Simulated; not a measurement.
# VW, PBE: a self-consistent calculation at fixed positions

Program: an electronic-structure code (development build), plane waves with its own PAW datasets. The system is an isolated atom, molecule or cluster in a periodic box.

## Input

Lengths are in Å, energies in eV and positions fractional. Keys for the starting density, mixing and convergence are left out.

```yaml
crystal:
  lattice:
    - [15.887543, 0.0, 0.0]
    - [0.0, 12.644558, 0.0]
    - [0.0, 0.0, 13.008516]
  atoms:
    - { symbol: V, position: [0.355201113, 0.540603552, 0.436541047], spin: 3.0 }
    - { symbol: W, position: [0.644798887, 0.459396448, 0.563458953], spin: -4.0 }
kpoints:
  mp_grid: { grid: [1, 1, 1], shift: [0.0, 0.0, 0.0] }
magnetization:
  spin_polarized: true
scf:
  occupations: { method: fermi_dirac }
hamiltonian:
  pseudopotentials: { kind: paw }
  xc: pbe
basis:
  ecutwfc: 420
```

## Result

- Free energy: -13283.6986 eV per cell, -6641.8493 eV per atom (its zero depends on the PAW datasets)
- Energy extrapolated to zero smearing: -13283.5844 eV per cell
- Valence electrons: 27
- k-points at the start of the run: 1
- Spin: collinear
- Total spin moment of the cell: about -0.9 μB

Electrons near each atom are the smooth valence density's integral over a sphere (radii in Å: V 1.40, W 1.40). The spheres may overlap, only waves up to 11 Å⁻¹ are summed, and the values aren't ionic charges. The spin moments are the program's own, from other spheres that don't overlap.

| Atom | Electrons | Spin moment, μB |
|---|---|---|
| V 1 | 11.64 | 4.55 |
| W 2 | 12.04 | -5.47 |

Long-wave Fourier components of the smooth valence density, as its integral over the cell times exp(-iG·r), in electrons:

| h k l | d, Å | Re | Im |
|---|---|---|---|
| 1 0 0 | 15.887 | -16.2 | 0.81 |
| 0 0 1 | 13.008 | -24.0 | 0.37 |
| 0 1 0 | 12.645 | -25.1 | -0.24 |
| 1 0 1 | 10.065 | 6.63 | -0.82 |
| 1 0 -1 | 10.065 | 22.2 | -0.41 |
| 1 1 0 | 9.894 | 20.1 | -0.51 |
| 1 -1 0 | 9.894 | 10.0 | -0.77 |
| 0 1 1 | 9.067 | 24.8 | -0.11 |
| 0 1 -1 | 9.067 | 19.9 | 0.47 |
| 2 0 0 | 7.944 | -6.00 | -0.66 |
| 1 1 1 | 7.875 | -12.2 | 0.58 |
| 1 1 -1 | 7.875 | -23.7 | 0.17 |
| 1 -1 1 | 7.875 | -0.22 | 0.67 |
| 1 -1 -1 | 7.875 | -17.7 | 0.46 |

This state isn't known to be the ground state.
